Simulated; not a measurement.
# VF3K, a composed functional: a self-consistent calculation at fixed positions

Program: an electronic-structure code (development build), plane waves with its own PAW datasets. The cell is strained, with displaced atoms. It was generated, and needn't be a real material.

## Input

Lengths are in Å, energies in eV and positions fractional. Keys for the starting density, mixing and convergence are left out.

```yaml
crystal:
  lattice:
    - [4.129391, -0.017623, -0.000623]
    - [-0.017623, 4.173157, 0.026011]
    - [-0.000623, 0.026011, 4.157113]
  atoms:
    - { symbol: V, position: [0.482706, 0.49706, 0.506225], spin: 2.0 }
    - { symbol: F, position: [0.464784, 0.523734, 0.996209] }
    - { symbol: F, position: [0.994297, 0.488893, 0.494702] }
    - { symbol: F, position: [0.472488, 0.00279, 0.48632] }
    - { symbol: K, position: [0.997105, 0.988405, 0.990381] }
kpoints:
  mp_grid: { grid: [4, 4, 4], shift: [0, 0, 0] }
magnetization:
  spin_polarized: true
scf:
  occupations: { method: fermi_dirac }
hamiltonian:
  pseudopotentials: { kind: paw }
  xc:
    exchange: pbe
    correlation: pbe
    exx: { coeff: 0.122, omega: 0.257 }
basis:
  ecutwfc: 420
```

## Result

- Free energy: -6880.3902 eV per cell, -1376.0780 eV per atom (its zero depends on the PAW datasets)
- Energy extrapolated to zero smearing: -6880.3902 eV per cell
- Valence electrons: 43
- k-points at the start of the run: 36
- Spin: collinear
- Total spin moment of the cell: about 3.0 μB

Electrons near each atom are the smooth valence density's integral over a sphere (radii in Å: V 1.40, F 0.96, K 1.40). The spheres may overlap, only waves up to 11 Å⁻¹ are summed, and the values aren't ionic charges. The spin moments are the program's own, from other spheres that don't overlap.

| Atom | Electrons | Spin moment, μB |
|---|---|---|
| V 1 | 12.30 | 2.20 |
| F 2 | 6.75 | 0.03 |
| F 3 | 6.76 | 0.03 |
| F 4 | 6.75 | 0.03 |
| K 5 | 7.83 | 0.00 |

Long-wave Fourier components of the smooth valence density, as its integral over the cell times exp(-iG·r), in electrons:

| h k l | d, Å | Re | Im |
|---|---|---|---|
| 0 1 0 | 4.173 | -9.81 | 0.67 |
| 0 0 1 | 4.157 | -9.85 | 0.18 |
| 1 0 0 | 4.129 | -9.56 | -3.20 |
| 0 1 1 | 2.963 | 7.80 | 1.37 |
| 1 -1 0 | 2.948 | 7.47 | 1.61 |
| 1 0 -1 | 2.930 | 7.72 | 0.40 |
| 1 0 1 | 2.929 | 7.69 | 0.65 |
| 0 1 -1 | 2.927 | 7.81 | 2.26 |
| 1 1 0 | 2.923 | 7.71 | 0.47 |
| 1 -1 -1 | 2.415 | 10.9 | 0.43 |
| 1 1 1 | 2.401 | 10.9 | 2.23 |
| 1 -1 1 | 2.394 | 10.6 | 2.80 |
| 1 1 -1 | 2.381 | 11.2 | -0.16 |
| 0 2 0 | 2.086 | 21.6 | -0.11 |

This state isn't known to be the ground state.
